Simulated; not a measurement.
# Cu2CaS2, HSE06: a self-consistent calculation at fixed positions

Program: an electronic-structure code (development build), plane waves with its own PAW datasets. The cell is strained, with displaced atoms. It was generated, and needn't be a real material.

## Input

Lengths are in Å, energies in eV and positions fractional. Keys for the starting density, mixing and convergence are left out.

```yaml
crystal:
  lattice:
    - [1.986388, 3.443505, 0.035353]
    - [-1.90266, 3.395165, 0.013248]
    - [0.036596, 0.046456, 6.637095]
  atoms:
    - { symbol: Cu, position: [0.343664, 0.34615, 0.349855], spin: 1.0 }
    - { symbol: Cu, position: [0.689177, 0.670457, 0.646461], spin: 1.0 }
    - { symbol: Ca, position: [0.065933, 0.996647, 0.992041] }
    - { symbol: S, position: [0.382372, 0.296156, 0.693902] }
    - { symbol: S, position: [0.710152, 0.61485, 0.258573] }
kpoints:
  mp_grid: { grid: [3, 3, 2], shift: [0, 0, 0] }
magnetization:
  spin_polarized: true
scf:
  occupations: { method: fermi_dirac }
hamiltonian:
  pseudopotentials: { kind: paw }
  xc: hse06
basis:
  ecutwfc: 420
```

## Result

The hybrid ran on the mesh above. Its free energy and density were then corrected to a 5×5×3 mesh, by adding the change that a PBE run showed between the two meshes.

- Free energy: -16876.1314 eV per cell, -3375.2263 eV per atom (its zero depends on the PAW datasets)
- Valence electrons: 60
- k-points at the start of the run: 10
- Spin: collinear, with every site's spin moment under 0.01 μB

Electrons near each atom are the smooth valence density's integral over a sphere (radii in Å: Cu 1.40, Ca 1.40, S 1.32). The spheres may overlap, only waves up to 11 Å⁻¹ are summed, and the values aren't ionic charges.

| Atom | Electrons |
|---|---|
| Cu 1 | 18.80 |
| Cu 2 | 18.83 |
| Ca 3 | 8.43 |
| S 4 | 5.62 |
| S 5 | 5.54 |

Long-wave Fourier components of the smooth valence density, as its integral over the cell times exp(-iG·r), in electrons:

| h k l | d, Å | Re | Im |
|---|---|---|---|
| 0 0 1 | 6.636 | -14.8 | -0.14 |
| 1 1 0 | 3.418 | -12.7 | 0.05 |
| 1 0 0 | 3.416 | -11.8 | -0.04 |
| 0 1 0 | 3.345 | -13.2 | 0.04 |
| 0 0 2 | 3.318 | -8.36 | -1.30 |
| 1 0 1 | 3.058 | -2.29 | -1.57 |
| 1 1 1 | 3.056 | 30.0 | -6.78 |
| 1 1 -1 | 3.022 | -1.07 | -1.37 |
| 1 0 -1 | 3.017 | 30.2 | -4.09 |
| 0 1 -1 | 2.990 | 30.8 | -2.53 |
| 0 1 1 | 2.984 | -0.90 | 2.90 |
| 1 0 2 | 2.400 | 30.3 | -3.43 |
| 1 1 2 | 2.398 | -10.9 | 1.71 |
| 1 1 -2 | 2.365 | 28.8 | -6.62 |

This state isn't known to be the ground state.
